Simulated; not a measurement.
# C2Cl2O4Pb2, PBEsol: a self-consistent calculation at fixed positions

Program: an electronic-structure code (development build), plane waves with its own PAW datasets. The cell is strained, with displaced atoms. It was generated, and needn't be a real material.

## Input

Lengths are in Å, energies in eV and positions fractional. Keys for the starting density, mixing and convergence are left out.

```yaml
crystal:
  lattice:
    - [2.939768, 2.955569, -0.007621]
    - [2.962001, -2.978067, 0.02417]
    - [0.827288, 0.047546, -9.339823]
  atoms:
    - { symbol: C, position: [0.622124, 0.344815, 0.488529] }
    - { symbol: C, position: [0.376651, 0.623274, 0.483259] }
    - { symbol: Cl, position: [0.29684, 0.248636, 0.887646] }
    - { symbol: Cl, position: [0.777335, 0.71388, 0.118963] }
    - { symbol: O, position: [0.787666, 0.286019, 0.602478] }
    - { symbol: O, position: [0.68822, 0.185017, 0.396357] }
    - { symbol: O, position: [0.197865, 0.650624, 0.396453] }
    - { symbol: O, position: [0.318817, 0.807253, 0.614856] }
    - { symbol: Pb, position: [0.774835, 0.748729, 0.790522] }
    - { symbol: Pb, position: [0.259721, 0.222601, 0.217415] }
kpoints:
  mp_grid: { grid: [4, 4, 2], shift: [0.5, 0.0, 0.0] }
magnetization:
  spin_polarized: false
scf:
  occupations: { method: fermi_dirac }
  lower_state_search: "off"
hamiltonian:
  pseudopotentials: { kind: paw }
  xc: pbesol
basis:
  ecutwfc: 420
```

## Result

- Free energy: -28367.6857 eV per cell, -2836.7686 eV per atom (its zero depends on the PAW datasets)
- Energy extrapolated to zero smearing: -28367.6857 eV per cell
- Valence electrons: 74
- k-points at the start of the run: 16
- Spin: not polarised

Electrons near each atom are the smooth valence density's integral over a sphere (radii in Å: C 1.06, Cl 1.28, O 0.95, Pb 1.40). The spheres may overlap, only waves up to 11 Å⁻¹ are summed, and the values aren't ionic charges.

| Atom | Electrons |
|---|---|
| C 1 | 5.89 |
| C 2 | 5.42 |
| Cl 3 | 6.17 |
| Cl 4 | 6.17 |
| O 5 | 5.82 |
| O 6 | 6.14 |
| O 7 | 6.12 |
| O 8 | 5.62 |
| Pb 9 | 11.73 |
| Pb 10 | 11.75 |

Long-wave Fourier components of the smooth valence density, as its integral over the cell times exp(-iG·r), in electrons:

| h k l | d, Å | Re | Im |
|---|---|---|---|
| 0 0 1 | 9.342 | -10.1 | -0.58 |
| 0 0 2 | 4.671 | -6.33 | 1.62 |
| 0 1 0 | 4.194 | -3.33 | -1.10 |
| 1 0 0 | 4.159 | -4.89 | 0.30 |
| 0 1 1 | 3.905 | -8.92 | 1.91 |
| 1 0 1 | 3.899 | -7.34 | 0.29 |
| 0 1 -1 | 3.752 | 15.0 | 0.93 |
| 1 0 -1 | 3.707 | 15.7 | -0.35 |
| 1 0 2 | 3.217 | -3.19 | -0.11 |
| 0 1 2 | 3.207 | -3.45 | -2.88 |
| 0 0 3 | 3.114 | -10.5 | -0.41 |
| 0 1 -2 | 3.041 | -4.83 | 0.43 |
| 1 0 -2 | 3.006 | -4.15 | 1.61 |
| 1 -1 0 | 2.967 | 3.38 | -3.56 |

This state isn't known to be the ground state.
